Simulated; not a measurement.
# Rb4Se6Ge2, a composed functional: a self-consistent calculation at fixed positions

Program: an electronic-structure code (development build), plane waves with its own PAW datasets. The cell matches entry 8104146 of the Crystallography Open Database, at 0.994 times its volume per atom.

## Input

Lengths are in Å, energies in eV and positions fractional. Keys for the starting density, mixing and convergence are left out.

```yaml
crystal:
  lattice:
    - [0.0, 7.117978, 0.0]
    - [6.927879, -3.558989, 0.0]
    - [-1.297691, 3.558989, -8.219603]
  atoms:
    - { symbol: Rb, position: [0.8099, 0.4377, 0.8179] }
    - { symbol: Rb, position: [0.1901, 0.5623, 0.1821] }
    - { symbol: Se, position: [0.1117, 0.8156, 0.5922] }
    - { symbol: Se, position: [0.8883, 0.1844, 0.4078] }
    - { symbol: Ge, position: [0.1197, 0.054, 0.8146] }
    - { symbol: Ge, position: [0.8803, 0.946, 0.1854] }
    - { symbol: Se, position: [0.2864, 0.0, 0.0] }
    - { symbol: Se, position: [0.7136, 0.0, 0.0] }
    - { symbol: Rb, position: [0.586, 0.8029, 0.6309] }
    - { symbol: Rb, position: [0.414, 0.1971, 0.3691] }
    - { symbol: Se, position: [0.2984, 0.372, 0.7752] }
    - { symbol: Se, position: [0.7016, 0.628, 0.2248] }
kpoints:
  mp_grid: { grid: [3, 3, 3], shift: [0.0, 0.5, 0.5] }
magnetization:
  spin_polarized: false
scf:
  occupations: { method: gaussian, width: 0.1324 }
  lower_state_search: "off"
hamiltonian:
  pseudopotentials: { kind: paw }
  xc: { exchange: { rpw86: 0.13, b88: 0.87 }, correlation: pbe }
basis:
  ecutwfc: 420
```

## Result

- Free energy: -54657.5985 eV per cell, -4554.7999 eV per atom (its zero depends on the PAW datasets)
- Energy extrapolated to zero smearing: -54657.5985 eV per cell
- Valence electrons: 160
- k-points at the start of the run: 10
- Spin: not polarised

Electrons near each atom are the smooth valence density's integral over a sphere (radii in Å: Rb 1.40, Se 1.40, Ge 1.40). The spheres may overlap, only waves up to 11 Å⁻¹ are summed, and the values aren't ionic charges.

| Atom | Electrons |
|---|---|
| Rb 1 | 7.45 |
| Rb 2 | 7.45 |
| Se 3 | 15.07 |
| Se 4 | 15.07 |
| Ge 5 | 13.03 |
| Ge 6 | 13.03 |
| Se 7 | 14.96 |
| Se 8 | 14.96 |
| Rb 9 | 7.44 |
| Rb 10 | 7.44 |
| Se 11 | 15.08 |
| Se 12 | 15.08 |

Long-wave Fourier components of the smooth valence density, as its integral over the cell times exp(-iG·r), in electrons:

| h k l | d, Å | Re | Im |
|---|---|---|---|
| 0 0 1 | 8.220 | 15.8 | 0.00 |
| 0 1 0 | 6.843 | 35.9 | 0.00 |
| 1 0 0 | 6.042 | 18.1 | 0.00 |
| 1 -1 1 | 6.042 | 18.1 | 0.00 |
| 1 0 1 | 5.758 | 26.8 | 0.00 |
| 1 -1 0 | 5.758 | 26.8 | 0.00 |
| 0 1 -1 | 5.716 | 7.75 | 0.00 |
| 0 1 1 | 4.897 | 24.4 | 0.00 |
| 1 0 -1 | 4.295 | -42.7 | 0.00 |
| 1 -1 2 | 4.295 | -42.7 | 0.00 |
| 0 0 2 | 4.110 | -11.9 | 0.00 |
| 1 0 2 | 3.999 | -2.56 | 0.00 |
| 1 -1 -1 | 3.999 | -2.56 | 0.00 |
| 1 1 0 | 3.854 | 6.52 | 0.00 |

This state isn't known to be the ground state.
